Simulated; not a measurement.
# Zr2Zn4, a composed functional: a self-consistent calculation at fixed positions

Program: an electronic-structure code (development build), plane waves with its own PAW datasets. The cell is a known structure type with other elements put in, at an estimated volume. It was generated, and needn't be a real material.

## Input

Lengths are in Å, energies in eV and positions fractional. Keys for the starting density, mixing and convergence are left out.

```yaml
crystal:
  lattice:
    - [0.0, 3.644265, 3.644265]
    - [3.644265, 0.0, 3.644265]
    - [3.644265, 3.644265, 0.0]
  atoms:
    - { symbol: Zr, position: [0.0, 0.0, 0.0] }
    - { symbol: Zr, position: [0.25, 0.25, 0.25] }
    - { symbol: Zn, position: [0.625, 0.625, 0.625] }
    - { symbol: Zn, position: [0.125, 0.625, 0.625] }
    - { symbol: Zn, position: [0.625, 0.625, 0.125] }
    - { symbol: Zn, position: [0.625, 0.125, 0.625] }
kpoints:
  mp_grid: { grid: [4, 4, 4], shift: [0.0, 0.0, 0.0] }
magnetization:
  spin_polarized: false
scf:
  occupations: { method: fermi_dirac }
  lower_state_search: "off"
hamiltonian:
  pseudopotentials: { kind: paw }
  xc: { exchange: { b88: 0.82, rpbe: 0.18 }, correlation: lda }
basis:
  ecutwfc: 420
```

## Result

- Free energy: -21926.5117 eV per cell, -3654.4186 eV per atom (its zero depends on the PAW datasets)
- Energy extrapolated to zero smearing: -21926.4028 eV per cell
- Valence electrons: 72
- k-points at the start of the run: 8
- Spin: not polarised

Electrons near each atom are the smooth valence density's integral over a sphere (radii in Å: Zr 1.40, Zn 1.40). The spheres may overlap, only waves up to 11 Å⁻¹ are summed, and the values aren't ionic charges.

| Atom | Electrons |
|---|---|
| Zr 1 | 10.13 |
| Zr 2 | 10.13 |
| Zn 3 | 11.62 |
| Zn 4 | 11.62 |
| Zn 5 | 11.62 |
| Zn 6 | 11.62 |

Long-wave Fourier components of the smooth valence density, as its integral over the cell times exp(-iG·r), in electrons:

| h k l | d, Å | Re | Im |
|---|---|---|---|
| 0 0 1 | 4.208 | -5.80 | 5.80 |
| 0 1 0 | 4.208 | -5.80 | 5.80 |
| 1 0 0 | 4.208 | -5.80 | 5.80 |
| 1 1 1 | 4.208 | -5.80 | -5.80 |
| 0 1 -1 | 2.577 | 9.64 | 0.00 |
| 1 0 -1 | 2.577 | 9.64 | 0.00 |
| 1 1 2 | 2.577 | 9.64 | 0.00 |
| 1 2 1 | 2.577 | 9.64 | 0.00 |
| 1 -1 0 | 2.577 | 9.64 | 0.00 |
| 2 1 1 | 2.577 | 9.64 | 0.00 |
| 0 1 2 | 2.198 | 13.5 | 13.5 |
| 0 2 1 | 2.198 | 13.5 | 13.5 |
| 1 0 2 | 2.198 | 13.5 | 13.5 |
| 1 1 -1 | 2.198 | 13.5 | -13.5 |

This state isn't known to be the ground state.
